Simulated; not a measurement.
# Cs2Y2Cd2Se6, PBE: a self-consistent calculation at fixed positions

Program: an electronic-structure code (development build), plane waves with its own PAW datasets. The cell is strained, with displaced atoms. It was generated, and needn't be a real material.

## Input

Lengths are in Å, energies in eV and positions fractional. Keys for the starting density, mixing and convergence are left out.

```yaml
crystal:
  lattice:
    - [4.223938, 0.065983, 0.020056]
    - [1.98884, -7.904204, 0.150007]
    - [-0.052352, 0.195804, -11.04227]
  atoms:
    - { symbol: Cs, position: [0.73603, 0.517661, 0.734355] }
    - { symbol: Cs, position: [0.247993, 0.50469, 0.236945] }
    - { symbol: "Y", position: [0.996348, 0.03493, 0.024963] }
    - { symbol: "Y", position: [0.01248, 0.992379, 0.516628] }
    - { symbol: Cd, position: [0.475546, 0.084054, 0.754338] }
    - { symbol: Cd, position: [0.533051, 0.894575, 0.235228] }
    - { symbol: Se, position: [0.374255, 0.258734, 0.950397] }
    - { symbol: Se, position: [0.674756, 0.731972, 0.471036] }
    - { symbol: Se, position: [0.617346, 0.783159, 0.048595] }
    - { symbol: Se, position: [0.352438, 0.244067, 0.526739] }
    - { symbol: Se, position: [0.091019, 0.887558, 0.749017] }
    - { symbol: Se, position: [0.951002, 0.096716, 0.241179] }
kpoints:
  mp_grid: { grid: [5, 3, 2], shift: [0.0, 0.5, 0.5] }
magnetization:
  spin_polarized: false
scf:
  occupations: { method: fermi_dirac }
  lower_state_search: "off"
hamiltonian:
  pseudopotentials: { kind: paw }
  xc: pbe
basis:
  ecutwfc: 420
```

## Result

- Free energy: -68376.4819 eV per cell, -5698.0402 eV per atom (its zero depends on the PAW datasets)
- Energy extrapolated to zero smearing: -68376.4819 eV per cell
- Valence electrons: 176
- k-points at the start of the run: 15
- Spin: not polarised

Electrons near each atom are the smooth valence density's integral over a sphere (radii in Å: Cs 1.40, Y 1.40, Cd 1.40, Se 1.40). The spheres may overlap, only waves up to 11 Å⁻¹ are summed, and the values aren't ionic charges.

| Atom | Electrons |
|---|---|
| Cs 1 | 6.69 |
| Cs 2 | 6.70 |
| Y 3 | 8.97 |
| Y 4 | 8.80 |
| Cd 5 | 18.84 |
| Cd 6 | 19.03 |
| Se 7 | 15.10 |
| Se 8 | 14.98 |
| Se 9 | 15.31 |
| Se 10 | 15.01 |
| Se 11 | 15.14 |
| Se 12 | 15.27 |

Long-wave Fourier components of the smooth valence density, as its integral over the cell times exp(-iG·r), in electrons:

| h k l | d, Å | Re | Im |
|---|---|---|---|
| 0 0 1 | 11.037 | 1.85 | -0.54 |
| 0 1 0 | 7.931 | 59.8 | 2.29 |
| 0 1 -1 | 6.552 | -9.92 | -1.70 |
| 0 1 1 | 6.334 | 20.7 | -2.88 |
| 0 0 2 | 5.518 | -8.87 | -10.1 |
| 0 1 -2 | 4.607 | -30.1 | 2.69 |
| 0 1 2 | 4.456 | -15.3 | -12.6 |
| 1 0 0 | 4.112 | -26.8 | -1.97 |
| 1 1 0 | 4.049 | -30.5 | -2.57 |
| 0 2 0 | 3.965 | -9.50 | 1.35 |
| 1 0 -1 | 3.855 | -21.7 | 1.36 |
| 1 0 1 | 3.853 | 10.9 | -3.75 |
| 1 1 -1 | 3.825 | 18.1 | 0.61 |
| 1 1 1 | 3.778 | -15.0 | 0.70 |

This state isn't known to be the ground state.
